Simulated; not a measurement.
# Hg3Sr3O6, r2SCAN: a self-consistent calculation at fixed positions

Program: an electronic-structure code (development build), plane waves with its own PAW datasets. The cell is a known structure type with other elements put in, at an estimated volume, with no exact symmetry. It was generated, and needn't be a real material.

## Input

Lengths are in Å, energies in eV and positions fractional. Keys for the starting density, mixing and convergence are left out.

```yaml
crystal:
  lattice:
    - [3.7289461, 0.00777453, -0.00987248]
    - [-1.85774055, 3.22313647, 0.00100233]
    - [-0.04891183, -0.02250683, 18.38370731]
  atoms:
    - { symbol: Hg, position: [0.388636, 0.006233, 0.668266] }
    - { symbol: Hg, position: [0.001812, 0.375592, 0.335219] }
    - { symbol: Hg, position: [0.617628, 0.617276, 0.00416] }
    - { symbol: Sr, position: [0.36227, 0.006371, 0.168076] }
    - { symbol: Sr, position: [0.051506, 0.413434, 0.832689] }
    - { symbol: Sr, position: [0.647383, 0.621396, 0.503605] }
    - { symbol: O, position: [0.609476, 0.602115, 0.114542] }
    - { symbol: O, position: [0.381038, 0.043851, 0.765974] }
    - { symbol: O, position: [0.000155, 0.368529, 0.433586] }
    - { symbol: O, position: [0.600935, 0.610366, 0.903727] }
    - { symbol: O, position: [0.000476, 0.366235, 0.226432] }
    - { symbol: O, position: [0.347427, 0.98657, 0.561702] }
kpoints:
  mp_grid: { grid: [6, 6, 1], shift: [0.5, 0.0, 0.5] }
magnetization:
  spin_polarized: false
scf:
  occupations: { method: fermi_dirac }
  lower_state_search: "off"
hamiltonian:
  pseudopotentials: { kind: paw }
  xc: r2scan
basis:
  ecutwfc: 500
```

## Result

- Free energy: -55564.5515 eV per cell, -4630.3793 eV per atom (its zero depends on the PAW datasets)
- Energy extrapolated to zero smearing: -55564.5515 eV per cell
- Valence electrons: 126
- k-points at the start of the run: 18
- Spin: not polarised

Electrons near each atom are the smooth valence density's integral over a sphere (radii in Å: Hg 1.40, Sr 1.40, O 0.95). The spheres may overlap, only waves up to 11 Å⁻¹ are summed, and the values aren't ionic charges.

| Atom | Electrons |
|---|---|
| Hg 1 | 19.17 |
| Hg 2 | 19.10 |
| Hg 3 | 18.98 |
| Sr 4 | 8.34 |
| Sr 5 | 8.21 |
| Sr 6 | 8.21 |
| O 7 | 5.70 |
| O 8 | 5.83 |
| O 9 | 5.82 |
| O 10 | 5.79 |
| O 11 | 5.71 |
| O 12 | 5.73 |

Long-wave Fourier components of the smooth valence density, as the integral over the cell of the density times exp(-iG·r), in electrons:

| h k l | d, Å | Re | Im |
|---|---|---|---|
| 0 0 1 | 18.384 | -0.25 | -0.84 |
| 0 0 2 | 9.192 | -0.58 | -1.61 |
| 0 0 3 | 6.128 | 15.7 | -1.51 |
| 0 0 4 | 4.596 | -0.13 | 1.60 |
| 0 0 5 | 3.677 | 0.97 | 3.36 |
| 1 0 0 | 3.235 | -12.4 | -2.50 |
| 0 1 0 | 3.227 | -13.4 | -2.31 |
| 1 -1 0 | 3.223 | -9.65 | -1.06 |
| 1 0 -1 | 3.189 | -25.3 | 37.7 |
| 1 0 1 | 3.183 | -4.59 | -9.50 |
| 0 1 -1 | 3.180 | -5.80 | -6.90 |
| 0 1 1 | 3.177 | -23.4 | 38.0 |
| 1 -1 -1 | 3.176 | 7.93 | 1.13 |
| 1 -1 1 | 3.173 | 45.5 | 0.17 |

This state isn't known to be the ground state.
